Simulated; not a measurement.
# W4Zr2, a composed functional: a self-consistent calculation at fixed positions

Program: an electronic-structure code (development build), plane waves with its own PAW datasets. The cell is strained, with displaced atoms. It was generated, and needn't be a real material.

## Input

Lengths are in Å, energies in eV and positions fractional. Keys for the starting density, mixing and convergence are left out.

```yaml
crystal:
  lattice:
    - [0.088308, 3.811578, 3.832273]
    - [3.874494, 0.04177, 3.87881]
    - [3.853902, 3.837524, 0.062362]
  atoms:
    - { symbol: W, position: [0.677247, 0.592601, 0.593502] }
    - { symbol: W, position: [0.163709, 0.632051, 0.586116] }
    - { symbol: W, position: [0.664843, 0.563209, 0.15984] }
    - { symbol: W, position: [0.605561, 0.150233, 0.660063] }
    - { symbol: Zr, position: [0.961256, 0.026262, 0.994075] }
    - { symbol: Zr, position: [0.256915, 0.276603, 0.182723] }
kpoints:
  mp_grid: { grid: [3, 2, 3], shift: [0, 0, 0] }
magnetization:
  spin_polarized: false
scf:
  occupations: { method: fermi_dirac }
hamiltonian:
  pseudopotentials: { kind: paw }
  xc:
    exchange: pbe
    correlation: pbe
    exx: { coeff: 0.151, omega: 0.173 }
basis:
  ecutwfc: 420
```

## Result

The hybrid ran on the mesh above. Its free energy and density were then corrected to a 4×4×4 mesh, by adding the change that a PBE run showed between the two meshes.

- Free energy: -49909.2571 eV per cell, -8318.2095 eV per atom (its zero depends on the PAW datasets)
- Valence electrons: 80
- k-points at the start of the run: 10
- Spin: not polarised

Electrons near each atom are the smooth valence density's integral over a sphere (radii in Å: W 1.40, Zr 1.40). The spheres may overlap, only waves up to 11 Å⁻¹ are summed, and the values aren't ionic charges.

| Atom | Electrons |
|---|---|
| W 1 | 12.77 |
| W 2 | 12.73 |
| W 3 | 12.87 |
| W 4 | 12.88 |
| Zr 5 | 10.03 |
| Zr 6 | 10.15 |

Long-wave Fourier components of the smooth valence density, as its integral over the cell times exp(-iG·r), in electrons:

| h k l | d, Å | Re | Im |
|---|---|---|---|
| 1 1 1 | 4.480 | -11.0 | -1.73 |
| 0 1 0 | 4.415 | -12.1 | -0.91 |
| 0 0 1 | 4.384 | -5.40 | 3.57 |
| 1 0 0 | 4.344 | -4.69 | 9.07 |
| 1 1 0 | 3.823 | 3.26 | 1.95 |
| 0 1 1 | 3.818 | 7.60 | -2.71 |
| 1 0 1 | 3.803 | 2.33 | -1.59 |
| 1 2 1 | 2.741 | 11.0 | 2.28 |
| 1 1 2 | 2.719 | 9.01 | 2.42 |
| 2 1 1 | 2.701 | 10.0 | 3.14 |
| 0 1 -1 | 2.691 | 10.1 | -9.65 |
| 1 -1 0 | 2.671 | 7.90 | -4.86 |
| 1 0 -1 | 2.664 | 8.97 | 0.79 |
| 1 2 2 | 2.332 | 11.3 | -10.6 |

This state isn't known to be the ground state.
